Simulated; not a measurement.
# OY, a composed functional: a self-consistent calculation at fixed positions

Program: an electronic-structure code (development build), plane waves with its own PAW datasets. The system is an isolated atom, molecule or cluster in a periodic box.

## Input

Lengths are in Å, energies in eV and positions fractional. Keys for the starting density, mixing and convergence are left out.

```yaml
crystal:
  lattice:
    - [12.107206, 0.0, 0.0]
    - [0.0, 11.683862, 0.0]
    - [0.0, 0.0, 11.661462]
  atoms:
    - { symbol: O, position: [0.326417, 0.179752, 0.551652] }
    - { symbol: "Y", position: [0.388842, 0.333842, 0.324209] }
kpoints:
  mp_grid: { grid: [1, 1, 1], shift: [0.0, 0.0, 0.0] }
magnetization:
  spin_polarized: false
scf:
  occupations: { method: gaussian, width: 0.0246 }
  lower_state_search: "off"
hamiltonian:
  pseudopotentials: { kind: paw }
  xc:
    exchange: { pbe: { weight: 1.0, kappa: 0.752, mu: 0.1921 } }
    correlation: pbesol
basis:
  ecutwfc: 420
```

## Result

- Free energy: -4396.0978 eV per cell, -2198.0489 eV per atom (its zero depends on the PAW datasets)
- Energy extrapolated to zero smearing: -4396.0848 eV per cell
- Valence electrons: 17
- k-points at the start of the run: 1
- Spin: not polarised

Electrons near each atom are the smooth valence density's integral over a sphere (radii in Å: O 0.95, Y 1.40). The spheres may overlap, only waves up to 11 Å⁻¹ are summed, and the values aren't ionic charges.

| Atom | Electrons |
|---|---|
| O 1 | 5.19 |
| Y 2 | 8.49 |

Long-wave Fourier components of the smooth valence density, as its integral over the cell times exp(-iG·r), in electrons:

| h k l | d, Å | Re | Im |
|---|---|---|---|
| 1 0 0 | 12.107 | -10.5 | -12.0 |
| 0 1 0 | 11.684 | -2.23 | -14.2 |
| 0 0 1 | 11.662 | -10.4 | -6.75 |
| 1 1 0 | 8.407 | -7.74 | 9.37 |
| 1 -1 0 | 8.407 | 12.4 | -8.04 |
| 1 0 1 | 8.399 | 2.32 | 13.3 |
| 1 0 -1 | 8.399 | 9.46 | 2.43 |
| 0 1 1 | 8.254 | -5.75 | 13.8 |
| 0 1 -1 | 8.254 | 4.94 | 3.86 |
| 1 1 1 | 6.820 | 13.9 | -4.67 |
| 1 1 -1 | 6.820 | -1.28 | -3.51 |
| 1 -1 1 | 6.820 | -8.26 | -0.33 |
| 1 -1 -1 | 6.820 | -6.01 | 12.0 |
| 2 0 0 | 6.054 | -1.91 | 13.0 |

This state isn't known to be the ground state.
